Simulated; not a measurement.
# EuAgCs2F6, PBE +U: a self-consistent calculation at fixed positions

Program: an electronic-structure code (development build), plane waves with its own PAW datasets. The cell is a known structure type with other elements put in, at an estimated volume. It was generated, and needn't be a real material.

## Input

Lengths are in Å, energies in eV and positions fractional. Keys for the starting density, mixing and convergence are left out.

```yaml
crystal:
  lattice:
    - [0.0, 4.59293996, 4.59293996]
    - [4.59293996, 0.0, 4.59293996]
    - [4.59293996, 4.59293996, 0.0]
  atoms:
    - { symbol: Eu, position: [0.0, 0.0, 0.0], spin: 6.0 }
    - { symbol: Ag, position: [0.5, 0.5, 0.5] }
    - { symbol: Cs, position: [0.25, 0.25, 0.25] }
    - { symbol: Cs, position: [0.75, 0.75, 0.75] }
    - { symbol: F, position: [0.75365017, 0.24634983, 0.24634983] }
    - { symbol: F, position: [0.24634983, 0.75365017, 0.75365017] }
    - { symbol: F, position: [0.24634983, 0.75365017, 0.24634983] }
    - { symbol: F, position: [0.75365017, 0.24634983, 0.75365017] }
    - { symbol: F, position: [0.24634983, 0.24634983, 0.75365017] }
    - { symbol: F, position: [0.75365017, 0.75365017, 0.24634983] }
kpoints:
  mp_grid: { grid: [4, 4, 4], shift: [0.0, 0.0, 0.0] }
magnetization:
  spin_polarized: true
scf:
  occupations: { method: fermi_dirac }
hamiltonian:
  pseudopotentials: { kind: paw }
  xc: pbe
  hubbard:
    projectors: all-electron-ortho-atomic
    sites: [{ species: Eu, l: f, u_eff: 6.75 }]
basis:
  ecutwfc: 420
```

## Result

- Free energy: -32558.7290 eV per cell, -3255.8729 eV per atom (its zero depends on the PAW datasets)
- Energy extrapolated to zero smearing: -32558.7144 eV per cell
- Valence electrons: 96
- k-points at the start of the run: 36 (the crystal's symmetry wasn't imposed)
- Spin: collinear
- Total spin moment of the cell: about 6.0 μB

Electrons near each atom are the smooth valence density's integral over a sphere (radii in Å: Eu 1.40, Ag 1.40, Cs 1.40, F 0.96). The spheres may overlap, only waves up to 11 Å⁻¹ are summed, and the values aren't ionic charges. The spin moments are the program's own, from other spheres that don't overlap.

| Atom | Electrons | Spin moment, μB |
|---|---|---|
| Eu 1 | 14.71 | 5.90 |
| Ag 2 | 17.93 | -0.03 |
| Cs 3 | 6.70 | 0.00 |
| Cs 4 | 6.70 | 0.00 |
| F 5 | 6.70 | -0.01 |
| F 6 | 6.70 | -0.01 |
| F 7 | 6.70 | -0.01 |
| F 8 | 6.70 | -0.01 |
| F 9 | 6.70 | -0.01 |
| F 10 | 6.70 | -0.01 |

Eigenvalues of the Hubbard occupation matrices (spin up; spin down):

- Eu 1 4f: 0.10 1.00 1.00 1.00 1.00 1.00 1.00; 0.00 0.00 0.00 0.00 0.01 0.01 0.01

Long-wave Fourier components of the smooth valence density, as its integral over the cell times exp(-iG·r), in electrons:

| h k l | d, Å | Re | Im |
|---|---|---|---|
| 0 0 1 | 5.303 | -2.09 | 0.00 |
| 0 1 0 | 5.303 | -2.09 | 0.00 |
| 1 0 0 | 5.303 | -2.09 | 0.00 |
| 1 1 1 | 5.303 | -2.09 | 0.00 |
| 0 1 1 | 4.593 | 30.4 | 0.00 |
| 1 0 1 | 4.593 | 30.4 | 0.00 |
| 1 1 0 | 4.593 | 30.4 | 0.00 |
| 0 1 -1 | 3.248 | 19.0 | 0.00 |
| 1 0 -1 | 3.248 | 19.0 | 0.00 |
| 1 1 2 | 3.248 | 19.0 | 0.00 |
| 1 -1 0 | 3.248 | 19.0 | 0.00 |
| 1 2 1 | 3.248 | 19.0 | 0.00 |
| 2 1 1 | 3.248 | 19.0 | 0.00 |
| 0 1 2 | 2.770 | -3.33 | 0.00 |

This state isn't known to be the ground state.
